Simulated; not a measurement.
# Ga2CdS4Ag2Se4Al2, r2SCAN: a self-consistent calculation at fixed positions

Program: an electronic-structure code (development build), plane waves with its own PAW datasets. The cell is a stack of two films. It was generated, and needn't be a real material.

## Input

Lengths are in Å, energies in eV and positions fractional. Keys for the starting density, mixing and convergence are left out.

```yaml
crystal:
  lattice:
    - [6.660975, -0.007997, -0.003545]
    - [2.538599, -5.369013, -0.012635]
    - [-0.005714, 0.023182, 10.780473]
  atoms:
    - { symbol: Ga, position: [0.476042, 0.215715, 0.104197] }
    - { symbol: Ga, position: [0.085289, 0.977345, 0.199774] }
    - { symbol: Cd, position: [0.693585, 0.633249, 0.301012] }
    - { symbol: S, position: [0.141778, 0.16575, 0.080571] }
    - { symbol: S, position: [0.788031, 0.826688, 0.151726] }
    - { symbol: S, position: [0.377523, 0.530507, 0.255676] }
    - { symbol: S, position: [0.051452, 0.206396, 0.384969] }
    - { symbol: Ag, position: [0.055486, 0.51105, 0.581552] }
    - { symbol: Ag, position: [0.865344, 0.539718, 0.947102] }
    - { symbol: Se, position: [0.959104, 0.826998, 0.754606] }
    - { symbol: Se, position: [0.577528, 0.526765, 0.896649] }
    - { symbol: Se, position: [0.729025, 0.391117, 0.496979] }
    - { symbol: Se, position: [0.310184, 0.123258, 0.638274] }
    - { symbol: Al, position: [0.274969, 0.949449, 0.805176] }
    - { symbol: Al, position: [0.559777, 0.205264, 0.640806] }
kpoints:
  mp_grid: { grid: [3, 4, 2], shift: [0.0, 0.0, 0.0] }
magnetization:
  spin_polarized: false
scf:
  occupations: { method: fermi_dirac }
  lower_state_search: "off"
hamiltonian:
  pseudopotentials: { kind: paw }
  xc: r2scan
basis:
  ecutwfc: 500
```

## Result

- Free energy: -57670.0949 eV per cell, -3844.6730 eV per atom (its zero depends on the PAW datasets)
- Energy extrapolated to zero smearing: -57670.0007 eV per cell
- Valence electrons: 178
- k-points at the start of the run: 14
- Spin: not polarised

Electrons near each atom are the smooth valence density's integral over a sphere (radii in Å: Ga 1.40, Cd 1.40, S 1.32, Ag 1.40, Se 1.40, Al 1.40). The spheres may overlap, only waves up to 11 Å⁻¹ are summed, and the values aren't ionic charges.

| Atom | Electrons |
|---|---|
| Ga 1 | 11.91 |
| Ga 2 | 12.58 |
| Cd 3 | 18.93 |
| S 4 | 5.78 |
| S 5 | 5.46 |
| S 6 | 5.31 |
| S 7 | 5.35 |
| Ag 8 | 18.19 |
| Ag 9 | 18.45 |
| Se 10 | 15.00 |
| Se 11 | 15.52 |
| Se 12 | 15.21 |
| Se 13 | 15.73 |
| Al 14 | 2.07 |
| Al 15 | 2.55 |

Long-wave Fourier components of the smooth valence density, as its integral over the cell times exp(-iG·r), in electrons:

| h k l | d, Å | Re | Im |
|---|---|---|---|
| 0 0 1 | 10.780 | -0.55 | 1.28 |
| 1 0 0 | 6.018 | 16.8 | 21.9 |
| 0 0 2 | 5.390 | -1.95 | -14.0 |
| 0 1 0 | 5.366 | -35.5 | 0.28 |
| 1 1 0 | 5.285 | -19.4 | -25.1 |
| 1 0 1 | 5.257 | -1.69 | 21.2 |
| 1 0 -1 | 5.253 | -19.4 | -5.19 |
| 0 1 -1 | 4.812 | 5.72 | 16.5 |
| 0 1 1 | 4.796 | 2.92 | 5.19 |
| 1 1 -1 | 4.752 | 22.4 | 14.9 |
| 1 1 1 | 4.739 | -9.84 | -7.23 |
| 1 0 2 | 4.017 | -41.5 | 2.71 |
| 1 0 -2 | 4.013 | 37.1 | 20.2 |
| 0 1 -2 | 3.811 | -9.54 | 3.02 |

This state isn't known to be the ground state.
